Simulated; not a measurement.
# CaAu2Ge2, r2SCAN: a self-consistent calculation at fixed positions

Program: an electronic-structure code (development build), plane waves with its own PAW datasets. The cell is a known structure type with other elements put in, then strained and with its atoms displaced. It was generated, and needn't be a real material.

## Input

Lengths are in Å, energies in eV and positions fractional. Keys for the starting density, mixing and convergence are left out.

```yaml
crystal:
  lattice:
    - [0.018487, 4.233903, -0.046508]
    - [4.331834, 0.018487, 0.017103]
    - [2.15545, 2.179794, -4.926124]
  atoms:
    - { symbol: Ca, position: [0.993549, 0.024604, 0.996182] }
    - { symbol: Au, position: [0.774932, 0.254223, 0.507633] }
    - { symbol: Au, position: [0.20405, 0.781691, 0.509785] }
    - { symbol: Ge, position: [0.377792, 0.416394, 0.231858] }
    - { symbol: Ge, position: [0.650884, 0.61245, 0.747446] }
kpoints:
  mp_grid: { grid: [5, 5, 4], shift: [0.0, 0.0, 0.0] }
magnetization:
  spin_polarized: false
scf:
  occupations: { method: gaussian, width: 0.2078 }
  lower_state_search: "off"
hamiltonian:
  pseudopotentials: { kind: paw }
  xc: r2scan
basis:
  ecutwfc: 500
```

## Result

- Free energy: -36755.1952 eV per cell, -7351.0390 eV per atom (its zero depends on the PAW datasets)
- Energy extrapolated to zero smearing: -36755.1696 eV per cell
- Valence electrons: 76
- k-points at the start of the run: 51
- Spin: not polarised

Electrons near each atom are the smooth valence density's integral over a sphere (radii in Å: Ca 1.40, Au 1.40, Ge 1.40). The spheres may overlap, only waves up to 11 Å⁻¹ are summed, and the values aren't ionic charges.

| Atom | Electrons |
|---|---|
| Ca 1 | 8.45 |
| Au 2 | 18.25 |
| Au 3 | 18.32 |
| Ge 4 | 13.37 |
| Ge 5 | 13.74 |

Long-wave Fourier components of the smooth valence density, as its integral over the cell times exp(-iG·r), in electrons:

| h k l | d, Å | Re | Im |
|---|---|---|---|
| 0 0 1 | 4.910 | -22.4 | 1.99 |
| 0 1 0 | 3.975 | -8.88 | 0.30 |
| 0 1 1 | 3.951 | -9.53 | -0.08 |
| 1 0 1 | 3.919 | -16.7 | 0.81 |
| 1 0 0 | 3.857 | -1.41 | 1.97 |
| 1 1 1 | 3.041 | 1.53 | -0.38 |
| 1 -1 0 | 3.014 | 2.24 | -2.93 |
| 0 1 -1 | 2.622 | 12.7 | -2.27 |
| 1 0 2 | 2.618 | 19.4 | 0.66 |
| 0 1 2 | 2.602 | 20.2 | -0.44 |
| 1 1 2 | 2.597 | 24.8 | -3.45 |
| 1 -1 1 | 2.594 | 29.0 | 3.81 |
| 1 1 0 | 2.574 | 26.4 | -1.77 |
| 1 0 -1 | 2.562 | 12.8 | -2.44 |

This state isn't known to be the ground state.
